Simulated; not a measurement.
# Sn2Lu2Au2, a composed functional: a self-consistent calculation at fixed positions

Program: an electronic-structure code (development build), plane waves with its own PAW datasets. The cell is a slab in vacuum. It was generated, and needn't be a real material.

## Input

Lengths are in Å, energies in eV and positions fractional. Keys for the starting density, mixing and convergence are left out.

```yaml
crystal:
  lattice:
    - [4.70136, 0.0, 0.0]
    - [-2.303386, -3.89533, 0.0]
    - [0.0, 0.0, 18.471653]
  atoms:
    - { symbol: Sn, position: [0.080793, 0.889677, 0.054157] }
    - { symbol: Sn, position: [0.456159, 0.606376, 0.251148] }
    - { symbol: Lu, position: [0.815174, 0.299573, 0.1694] }
    - { symbol: Lu, position: [0.029415, 0.873959, 0.355081] }
    - { symbol: Au, position: [0.468614, 0.594651, 0.091202] }
    - { symbol: Au, position: [0.778902, 0.224631, 0.322476] }
kpoints:
  mp_grid: { grid: [5, 5, 1], shift: [0.0, 0.5, 0.0] }
magnetization:
  spin_polarized: false
scf:
  occupations: { method: fermi_dirac, width: 0.0209 }
  lower_state_search: "off"
hamiltonian:
  pseudopotentials: { kind: paw }
  xc:
    exchange: { pbe: { weight: 1.0, kappa: 1.034, mu: 0.1451 } }
    correlation: pbe
basis:
  ecutwfc: 420
```

## Result

- Free energy: -67247.5297 eV per cell, -11207.9216 eV per atom (its zero depends on the PAW datasets)
- Energy extrapolated to zero smearing: -67247.5252 eV per cell
- Valence electrons: 116
- k-points at the start of the run: 13
- Spin: not polarised

Electrons near each atom are the smooth valence density's integral over a sphere (radii in Å: Sn 1.40, Lu 1.40, Au 1.40). The spheres may overlap, only waves up to 11 Å⁻¹ are summed, and the values aren't ionic charges.

| Atom | Electrons |
|---|---|
| Sn 1 | 12.24 |
| Sn 2 | 12.39 |
| Lu 3 | 22.86 |
| Lu 4 | 22.99 |
| Au 5 | 17.95 |
| Au 6 | 18.14 |

Long-wave Fourier components of the smooth valence density, as its integral over the cell times exp(-iG·r), in electrons:

| h k l | d, Å | Re | Im |
|---|---|---|---|
| 0 0 1 | 18.472 | 17.3 | -86.4 |
| 0 0 2 | 9.236 | -25.0 | -7.33 |
| 0 0 3 | 6.157 | 18.8 | -19.1 |
| 0 0 4 | 4.618 | -28.3 | -28.7 |
| 1 0 0 | 4.047 | 14.7 | 18.4 |
| 1 -1 0 | 4.004 | -2.67 | -0.40 |
| 1 0 1 | 3.953 | 7.07 | -12.3 |
| 1 0 -1 | 3.953 | -32.3 | 7.94 |
| 1 -1 1 | 3.913 | 5.12 | 16.4 |
| 1 -1 -1 | 3.913 | -2.08 | 0.44 |
| 0 1 0 | 3.895 | -2.10 | 1.49 |
| 0 1 1 | 3.812 | -20.0 | 5.10 |
| 0 1 -1 | 3.812 | -9.46 | -2.79 |
| 1 0 2 | 3.707 | 1.95 | 1.79 |

This state isn't known to be the ground state.
